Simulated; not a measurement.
# BaNdNi2O5, a composed functional +U: a self-consistent calculation at fixed positions

Program: an electronic-structure code (development build), plane waves with its own PAW datasets. The cell is a known structure type with other elements put in, then strained and with its atoms displaced. It was generated, and needn't be a real material.

## Input

Lengths are in Å, energies in eV and positions fractional. Keys for the starting density, mixing and convergence are left out.

```yaml
crystal:
  lattice:
    - [3.786886, 0.028484, 0.013638]
    - [0.028484, 3.885622, -0.00754]
    - [0.026288, -0.014534, 7.363125]
  atoms:
    - { symbol: Ba, position: [0.954391, 0.012026, 0.989701] }
    - { symbol: Nd, position: [0.009406, 0.975543, 0.508078] }
    - { symbol: Ni, position: [0.524278, 0.4465, 0.265579] }
    - { symbol: Ni, position: [0.470675, 0.527494, 0.763807] }
    - { symbol: O, position: [0.533666, 0.434701, 0.978555] }
    - { symbol: O, position: [0.028669, 0.481293, 0.312432] }
    - { symbol: O, position: [0.572248, 0.915981, 0.314667] }
    - { symbol: O, position: [0.036555, 0.526304, 0.700539] }
    - { symbol: O, position: [0.486832, 0.948183, 0.702442] }
kpoints:
  mp_grid: { grid: [5, 5, 3], shift: [0.5, 0.5, 0.5] }
magnetization:
  spin_polarized: false
scf:
  occupations: { method: fermi_dirac, width: 0.1443 }
hamiltonian:
  pseudopotentials: { kind: paw }
  xc: { exchange: { pbe: 0.75, slater: 0.25 }, correlation: vwn5 }
  hubbard:
    projectors: all-electron-ortho-atomic
    sites:
      - { species: Nd, l: f, u: 4.76, j: 0.62 }
      - { species: Ni, l: d, u: 3.85, j: 0.9 }
basis:
  ecutwfc: 420
```

## Result

- Free energy: -27831.9991 eV per cell, -3092.4443 eV per atom (its zero depends on the PAW datasets)
- Energy extrapolated to zero smearing: -27831.8051 eV per cell
- Valence electrons: 90
- k-points at the start of the run: 38
- Spin: not polarised

Electrons near each atom are the smooth valence density's integral over a sphere (radii in Å: Ba 1.40, Nd 1.40, Ni 1.38, O 0.95). The spheres may overlap, only waves up to 11 Å⁻¹ are summed, and the values aren't ionic charges.

| Atom | Electrons |
|---|---|
| Ba 1 | 7.56 |
| Nd 2 | 11.69 |
| Ni 3 | 18.21 |
| Ni 4 | 19.73 |
| O 5 | 5.87 |
| O 6 | 5.71 |
| O 7 | 5.73 |
| O 8 | 5.80 |
| O 9 | 5.80 |

Eigenvalues of the Hubbard occupation matrices (for one spin):

- Nd 2 4f: 0.02 0.02 0.02 0.03 0.10 0.44 0.99
- Ni 3 3d: 0.53 0.83 0.97 0.97 0.99
- Ni 4 3d: 0.58 0.72 0.95 0.97 0.99

Long-wave Fourier components of the smooth valence density, as its integral over the cell times exp(-iG·r), in electrons:

| h k l | d, Å | Re | Im |
|---|---|---|---|
| 0 0 1 | 7.363 | -6.27 | 2.25 |
| 0 1 0 | 3.885 | -20.8 | 0.96 |
| 1 0 0 | 3.787 | -20.7 | 1.25 |
| 0 0 2 | 3.682 | -26.3 | 7.98 |
| 0 1 -1 | 3.442 | 0.18 | -4.17 |
| 0 1 1 | 3.431 | -14.7 | -4.20 |
| 1 0 1 | 3.377 | -0.96 | 1.74 |
| 1 0 -1 | 3.357 | -15.2 | 2.54 |
| 1 1 0 | 2.732 | 22.1 | 4.44 |
| 1 -1 0 | 2.692 | 20.3 | 1.77 |
| 0 1 -2 | 2.678 | 28.3 | 4.14 |
| 0 1 2 | 2.667 | 30.1 | -7.57 |
| 1 0 2 | 2.649 | 26.7 | -3.80 |
| 1 0 -2 | 2.630 | 30.2 | 7.67 |

This state isn't known to be the ground state.
